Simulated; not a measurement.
# S2I2, HSE06: a self-consistent calculation at fixed positions

Program: an electronic-structure code (development build), plane waves with its own PAW datasets. The cell is a known structure type with other elements put in, then strained and with its atoms displaced. It was generated, and needn't be a real material.

## Input

Lengths are in Å, energies in eV and positions fractional. Keys for the starting density, mixing and convergence are left out.

```yaml
crystal:
  lattice:
    - [4.263185, -0.004651, -0.025522]
    - [2.138167, -5.943193, 0.016222]
    - [0.029264, 0.023509, -4.869181]
  atoms:
    - { symbol: S, position: [0.41792, 0.228876, 0.727659] }
    - { symbol: S, position: [0.606282, 0.774508, 0.278656] }
    - { symbol: I, position: [0.134152, 0.75954, 0.774048] }
    - { symbol: I, position: [0.871811, 0.259261, 0.233808] }
kpoints:
  mp_grid: { grid: [3, 2, 2], shift: [0, 0, 0] }
magnetization:
  spin_polarized: false
scf:
  occupations: { method: cold, width: 0.2238 }
hamiltonian:
  pseudopotentials: { kind: paw }
  xc: hse06
basis:
  ecutwfc: 420
```

## Result

The hybrid ran on the mesh above. Its free energy and density were then corrected to a 5×3×4 mesh, by adding the change that a PBE run showed between the two meshes.

- Free energy: -16834.9216 eV per cell, -4208.7304 eV per atom (its zero depends on the PAW datasets)
- Valence electrons: 46
- k-points at the start of the run: 8
- Spin: not polarised

Electrons near each atom are the smooth valence density's integral over a sphere (radii in Å: S 1.32, I 1.40). The spheres may overlap, only waves up to 11 Å⁻¹ are summed, and the values aren't ionic charges.

| Atom | Electrons |
|---|---|
| S 1 | 4.81 |
| S 2 | 4.81 |
| I 3 | 14.80 |
| I 4 | 14.80 |

Long-wave Fourier components of the smooth valence density, as its integral over the cell times exp(-iG·r), in electrons:

| h k l | d, Å | Re | Im |
|---|---|---|---|
| 0 1 0 | 5.941 | 1.40 | -0.02 |
| 0 0 1 | 4.869 | 2.03 | -0.03 |
| 1 1 0 | 4.015 | 13.1 | -0.96 |
| 1 0 0 | 4.010 | 10.6 | 0.14 |
| 0 1 -1 | 3.784 | 16.6 | -0.88 |
| 0 1 1 | 3.748 | -16.8 | 1.76 |
| 1 0 1 | 3.118 | 20.4 | -1.07 |
| 1 1 1 | 3.110 | -15.2 | 1.57 |
| 1 1 -1 | 3.086 | 20.0 | -1.12 |
| 1 0 -1 | 3.073 | -15.3 | 0.04 |
| 0 2 0 | 2.970 | -24.5 | 2.44 |
| 1 2 0 | 2.905 | -10.1 | 1.50 |
| 1 -1 0 | 2.898 | -12.2 | -0.70 |
| 0 2 -1 | 2.547 | -2.54 | 0.17 |

This state isn't known to be the ground state.
